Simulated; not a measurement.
# Ba2Zn2As2F2, a composed functional: a self-consistent calculation at fixed positions

Program: an electronic-structure code (development build), plane waves with its own PAW datasets. The cell is a known structure type with other elements put in, at an estimated volume. It was generated, and needn't be a real material.

## Input

Lengths are in Å, energies in eV and positions fractional. Keys for the starting density, mixing and convergence are left out.

```yaml
crystal:
  lattice:
    - [4.241593, 0.0, 0.0]
    - [0.0, 4.241593, 0.0]
    - [0.0, 0.0, 9.651417]
  atoms:
    - { symbol: Ba, position: [0.25, 0.25, 0.33177] }
    - { symbol: Ba, position: [0.75, 0.75, 0.66823] }
    - { symbol: Zn, position: [0.25, 0.75, 0.0] }
    - { symbol: Zn, position: [0.75, 0.25, 0.0] }
    - { symbol: As, position: [0.75, 0.75, 0.1491] }
    - { symbol: As, position: [0.25, 0.25, 0.8509] }
    - { symbol: F, position: [0.25, 0.75, 0.5] }
    - { symbol: F, position: [0.75, 0.25, 0.5] }
kpoints:
  mp_grid: { grid: [4, 4, 2], shift: [0.0, 0.0, 0.5] }
magnetization:
  spin_polarized: false
scf:
  occupations: { method: gaussian, width: 0.1407 }
  lower_state_search: "off"
hamiltonian:
  pseudopotentials: { kind: paw }
  xc: { exchange: rpbe, correlation: pbe }
basis:
  ecutwfc: 420
```

## Result

- Free energy: -29921.4557 eV per cell, -3740.1820 eV per atom (its zero depends on the PAW datasets)
- Energy extrapolated to zero smearing: -29921.4534 eV per cell
- Valence electrons: 88
- k-points at the start of the run: 6
- Spin: not polarised

Electrons near each atom are the smooth valence density's integral over a sphere (radii in Å: Ba 1.40, Zn 1.40, As 1.40, F 0.96). The spheres may overlap, only waves up to 11 Å⁻¹ are summed, and the values aren't ionic charges.

| Atom | Electrons |
|---|---|
| Ba 1 | 7.36 |
| Ba 2 | 7.36 |
| Zn 3 | 11.31 |
| Zn 4 | 11.31 |
| As 5 | 14.25 |
| As 6 | 14.25 |
| F 7 | 6.72 |
| F 8 | 6.72 |

Long-wave Fourier components of the smooth valence density, as its integral over the cell times exp(-iG·r), in electrons:

| h k l | d, Å | Re | Im |
|---|---|---|---|
| 0 0 1 | 9.651 | 17.6 | 0.00 |
| 0 0 2 | 4.826 | 19.3 | 0.00 |
| 0 1 1 | 3.883 | 10.2 | 0.00 |
| 0 1 -1 | 3.883 | -10.2 | 0.00 |
| 1 0 1 | 3.883 | 10.2 | 0.00 |
| 1 0 -1 | 3.883 | -10.2 | 0.00 |
| 0 0 3 | 3.217 | -6.30 | 0.00 |
| 0 1 2 | 3.186 | 26.6 | 0.00 |
| 0 1 -2 | 3.186 | -26.6 | 0.00 |
| 1 0 2 | 3.186 | 26.6 | 0.00 |
| 1 0 -2 | 3.186 | -26.6 | 0.00 |
| 1 1 0 | 2.999 | 0.81 | 0.00 |
| 1 -1 0 | 2.999 | -0.81 | 0.00 |
| 1 1 1 | 2.864 | -2.88 | 0.00 |

This state isn't known to be the ground state.
